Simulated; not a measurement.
# O3LaV, HSE06: a self-consistent calculation at fixed positions

Program: an electronic-structure code (development build), plane waves with its own PAW datasets. The cell is a known structure type with other elements put in, at an estimated volume. It was generated, and needn't be a real material.

## Input

Lengths are in Å, energies in eV and positions fractional. Keys for the starting density, mixing and convergence are left out.

```yaml
crystal:
  lattice:
    - [3.852608, 0.0, 0.0]
    - [0.0, 3.852608, 0.0]
    - [0.0, 0.0, 3.852608]
  atoms:
    - { symbol: O, position: [0.5, 0.5, 0.0], spin: 0.0 }
    - { symbol: O, position: [0.0, 0.5, 0.5], spin: 0.0 }
    - { symbol: O, position: [0.5, 0.0, 0.5], spin: 0.0 }
    - { symbol: La, position: [0.0, 0.0, 0.0], spin: 0.0 }
    - { symbol: V, position: [0.5, 0.5, 0.5], spin: 2.0 }
kpoints:
  mp_grid: { grid: [5, 5, 5], shift: [0, 0, 0] }
magnetization:
  spin_polarized: true
scf:
  occupations: { method: fermi_dirac, width: 0.0763 }
hamiltonian:
  pseudopotentials: { kind: paw }
  xc: hse06
basis:
  ecutwfc: 420
```

## Result

- Free energy: -10875.1325 eV per cell, -2175.0265 eV per atom (its zero depends on the PAW datasets)
- Energy extrapolated to zero smearing: -10875.1317 eV per cell
- Valence electrons: 42
- k-points at the start of the run: 10
- Spin: collinear
- Total spin moment of the cell: about 2.0 μB

Electrons near each atom are the smooth valence density's integral over a sphere (radii in Å: O 0.95, La 1.40, V 1.40). The spheres may overlap, only waves up to 11 Å⁻¹ are summed, and the values aren't ionic charges. The spin moments are the program's own, from other spheres that don't overlap.

| Atom | Electrons | Spin moment, μB |
|---|---|---|
| O 1 | 5.82 | 0.02 |
| O 2 | 5.82 | 0.02 |
| O 3 | 5.82 | 0.02 |
| La 4 | 8.06 | 0.02 |
| V 5 | 13.60 | 1.44 |

Long-wave Fourier components of the smooth valence density, as the integral over the cell of the density times exp(-iG·r), in electrons:

| h k l | d, Å | Re | Im |
|---|---|---|---|
| 0 0 1 | 3.853 | -9.13 | 0.00 |
| 0 1 0 | 3.853 | -9.13 | 0.00 |
| 1 0 0 | 3.853 | -9.13 | 0.00 |
| 0 1 1 | 2.724 | 6.83 | 0.00 |
| 0 1 -1 | 2.724 | 6.72 | 0.00 |
| 1 0 1 | 2.724 | 6.72 | 0.00 |
| 1 0 -1 | 2.724 | 6.83 | 0.00 |
| 1 1 0 | 2.724 | 6.72 | 0.00 |
| 1 -1 0 | 2.724 | 6.83 | 0.00 |
| 1 1 1 | 2.224 | 6.17 | 0.00 |
| 1 1 -1 | 2.224 | 6.17 | 0.00 |
| 1 -1 1 | 2.224 | 6.17 | 0.00 |
| 1 -1 -1 | 2.224 | 6.07 | 0.00 |
| 0 0 2 | 1.926 | 15.3 | 0.00 |

This state isn't known to be the ground state. A hybrid can settle in a wrong state on a partly filled d or f shell, so these values are doubtful.
